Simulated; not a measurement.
# AgMg2La, r2SCAN: a self-consistent calculation at fixed positions

Program: an electronic-structure code (development build), plane waves with its own PAW datasets. The cell is a known structure type with other elements put in, at an estimated volume, with no exact symmetry. It was generated, and needn't be a real material.

## Input

Lengths are in Å, energies in eV and positions fractional. Keys for the starting density, mixing and convergence are left out.

```yaml
crystal:
  lattice:
    - [0.10695669, 3.69283581, 3.67756737]
    - [3.67943159, 0.14197374, 3.64255032]
    - [3.7619237, 3.74030986, 0.05948163]
  atoms:
    - { symbol: Ag, position: [0.010105, 0.984602, 0.997696] }
    - { symbol: Mg, position: [0.252205, 0.267034, 0.23668] }
    - { symbol: Mg, position: [0.75732, 0.753407, 0.743889] }
    - { symbol: La, position: [0.48677, 0.508076, 0.495278] }
kpoints:
  mp_grid: { grid: [4, 5, 4], shift: [0.5, 0.5, 0.5] }
magnetization:
  spin_polarized: false
scf:
  occupations: { method: gaussian, width: 0.051 }
  lower_state_search: "off"
hamiltonian:
  pseudopotentials: { kind: paw }
  xc: r2scan
basis:
  ecutwfc: 500
```

## Result

- Free energy: -17721.7327 eV per cell, -4430.4332 eV per atom (its zero depends on the PAW datasets)
- Energy extrapolated to zero smearing: -17721.7317 eV per cell
- Valence electrons: 50
- k-points at the start of the run: 40
- Spin: not polarised

Electrons near each atom are the smooth valence density's integral over a sphere (radii in Å: Ag 1.40, Mg 1.40, La 1.40). The spheres may overlap, only waves up to 11 Å⁻¹ are summed, and the values aren't ionic charges.

| Atom | Electrons |
|---|---|
| Ag 1 | 18.00 |
| Mg 2 | 8.93 |
| Mg 3 | 8.93 |
| La 4 | 8.27 |

Long-wave Fourier components of the smooth valence density, as its integral over the cell times exp(-iG·r), in electrons:

| h k l | d, Å | Re | Im |
|---|---|---|---|
| 1 1 1 | 4.330 | 9.17 | 0.34 |
| 0 0 1 | 4.237 | 9.49 | 0.06 |
| 1 0 0 | 4.165 | 9.39 | -1.49 |
| 0 1 0 | 4.111 | 8.39 | 1.83 |
| 0 1 1 | 3.663 | 4.15 | 1.53 |
| 1 0 1 | 3.641 | 4.15 | -0.59 |
| 1 1 0 | 3.629 | 4.22 | 2.09 |
| 1 1 2 | 2.652 | 27.8 | 1.36 |
| 2 1 1 | 2.604 | 27.3 | -0.58 |
| 1 2 1 | 2.586 | 27.0 | 0.36 |
| 1 0 -1 | 2.571 | 27.0 | -1.90 |
| 0 1 -1 | 2.538 | 26.6 | -0.95 |
| 1 -1 0 | 2.518 | 26.4 | -0.92 |
| 1 2 2 | 2.247 | 7.05 | 1.45 |

This state isn't known to be the ground state.
